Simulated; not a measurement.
# LaO5N4, PBE: a self-consistent calculation at fixed positions

Program: an electronic-structure code (development build), plane waves with its own PAW datasets. The cell is a crystal's, with a point defect. It was generated, and needn't be a real material.

## Input

Lengths are in Å, energies in eV and positions fractional. Keys for the starting density, mixing and convergence are left out.

```yaml
crystal:
  lattice:
    - [5.456137, 3.030885, 1.207935]
    - [-5.442581, 2.948537, 1.340169]
    - [-0.064537, -5.983677, 1.283611]
  atoms:
    - { symbol: La, position: [0.2721, 0.264927, 0.262455] }
    - { symbol: O, position: [0.549652, 0.146527, 0.141728] }
    - { symbol: "N", position: [0.171493, 0.574247, 0.169874] }
    - { symbol: O, position: [0.163824, 0.172775, 0.56932] }
    - { symbol: O, position: [0.623525, 0.870432, 0.866952] }
    - { symbol: O, position: [0.86834, 0.60416, 0.875136] }
    - { symbol: O, position: [0.859084, 0.861017, 0.606309] }
    - { symbol: "N", position: [0.440727, 0.893045, 0.880362] }
    - { symbol: "N", position: [0.865102, 0.409107, 0.867056] }
    - { symbol: "N", position: [0.86831, 0.873721, 0.416258] }
kpoints:
  mp_grid: { grid: [5, 5, 5], shift: [0.5, 0.0, 0.5] }
magnetization:
  spin_polarized: false
scf:
  occupations: { method: fermi_dirac, width: 0.0771 }
  lower_state_search: "off"
hamiltonian:
  pseudopotentials: { kind: paw }
  xc: pbe
total_charge: 1
basis:
  ecutwfc: 420
```

## Result

- Free energy: -10621.4599 eV per cell, -1062.1460 eV per atom (its zero depends on the PAW datasets)
- Energy extrapolated to zero smearing: -10621.3998 eV per cell
- Valence electrons: 60
- k-points at the start of the run: 63
- Spin: not polarised

Electrons near each atom are the smooth valence density's integral over a sphere (radii in Å: La 1.40, O 0.95, N 1.02). The spheres may overlap, only waves up to 11 Å⁻¹ are summed, and the values aren't ionic charges.

| Atom | Electrons |
|---|---|
| La 1 | 8.19 |
| O 2 | 5.90 |
| N 3 | 5.01 |
| O 4 | 5.84 |
| O 5 | 5.92 |
| O 6 | 6.09 |
| O 7 | 6.06 |
| N 8 | 5.88 |
| N 9 | 5.90 |
| N 10 | 5.91 |

Long-wave Fourier components of the smooth valence density, as its integral over the cell times exp(-iG·r), in electrons:

| h k l | d, Å | Re | Im |
|---|---|---|---|
| 1 -1 0 | 5.447 | 6.20 | -0.28 |
| 1 0 -1 | 5.278 | 4.64 | 0.19 |
| 0 1 -1 | 5.210 | 5.46 | 0.03 |
| 0 1 0 | 3.565 | 5.80 | 1.42 |
| 0 0 1 | 3.526 | 4.67 | 3.02 |
| 1 0 0 | 3.518 | 3.21 | 3.44 |
| 2 -1 -1 | 3.126 | -8.90 | -4.48 |
| 1 -2 1 | 3.083 | -9.54 | 3.82 |
| 1 -1 -1 | 3.000 | -17.2 | -0.53 |
| 1 1 -2 | 2.991 | -8.93 | 3.87 |
| 1 -1 1 | 2.921 | -18.1 | -1.48 |
| 1 1 -1 | 2.910 | -16.6 | 0.68 |
| 2 -2 0 | 2.724 | 13.5 | 2.17 |
| 2 0 -2 | 2.639 | 12.2 | -0.01 |

This state isn't known to be the ground state.
